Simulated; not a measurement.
# BaTiO3, a composed functional: a self-consistent calculation at fixed positions

Program: an electronic-structure code (development build), plane waves with its own PAW datasets. The cell matches entry 9016084 of the Crystallography Open Database, at 1.020 times its volume per atom.

## Input

Lengths are in Å, energies in eV and positions fractional. Keys for the starting density, mixing and convergence are left out.

```yaml
crystal:
  lattice:
    - [-4.01046774, 0.0, 0.0]
    - [0.0, -2.85582629, 2.8646342]
    - [0.0, 2.85582629, 2.8646342]
  atoms:
    - { symbol: Ba, position: [0.0, 0.0, 0.0] }
    - { symbol: Ti, position: [0.5, 0.5079, 0.5079] }
    - { symbol: O, position: [0.0, 0.4921, 0.4921] }
    - { symbol: O, position: [0.5, 0.99371, 0.50251] }
    - { symbol: O, position: [0.5, 0.50251, 0.99371] }
kpoints:
  mp_grid: { grid: [2, 2, 2], shift: [0, 0, 0] }
magnetization:
  spin_polarized: false
scf:
  occupations: { method: fermi_dirac }
hamiltonian:
  pseudopotentials: { kind: paw }
  xc: { exchange: pbesol, correlation: pbesol, exx: { coeff: 0.259 } }
basis:
  ecutwfc: 420
```

## Result

The hybrid ran on the mesh above. Its free energy and density were then corrected to a 5×5×5 mesh, by adding the change that a PBEsol run showed between the two meshes.

- Free energy: -10069.8844 eV per cell, -2013.9769 eV per atom (its zero depends on the PAW datasets)
- Valence electrons: 40
- k-points at the start of the run: 6
- Spin: not polarised

Electrons near each atom are the smooth valence density's integral over a sphere (radii in Å: Ba 1.40, Ti 1.40, O 0.95). The spheres may overlap, only waves up to 11 Å⁻¹ are summed, and the values aren't ionic charges.

| Atom | Electrons |
|---|---|
| Ba 1 | 7.41 |
| Ti 2 | 11.49 |
| O 3 | 5.72 |
| O 4 | 5.71 |
| O 5 | 5.71 |

Long-wave Fourier components of the smooth valence density, as its integral over the cell times exp(-iG·r), in electrons:

| h k l | d, Å | Re | Im |
|---|---|---|---|
| 0 0 1 | 4.045 | -8.45 | 0.47 |
| 0 1 0 | 4.045 | -8.45 | 0.47 |
| 1 0 0 | 4.011 | -8.46 | 0.00 |
| 0 1 1 | 2.865 | 5.47 | -0.47 |
| 0 1 -1 | 2.856 | 5.51 | 0.00 |
| 1 0 1 | 2.848 | 5.47 | -0.81 |
| 1 0 -1 | 2.848 | 5.47 | 0.81 |
| 1 1 0 | 2.848 | 5.47 | -0.81 |
| 1 -1 0 | 2.848 | 5.47 | 0.81 |
| 1 1 1 | 2.331 | 7.23 | 1.12 |
| 1 -1 -1 | 2.331 | 7.23 | -1.12 |
| 1 1 -1 | 2.326 | 7.18 | 0.00 |
| 1 -1 1 | 2.326 | 7.18 | 0.00 |
| 0 0 2 | 2.022 | 14.9 | -0.01 |

This state isn't known to be the ground state.
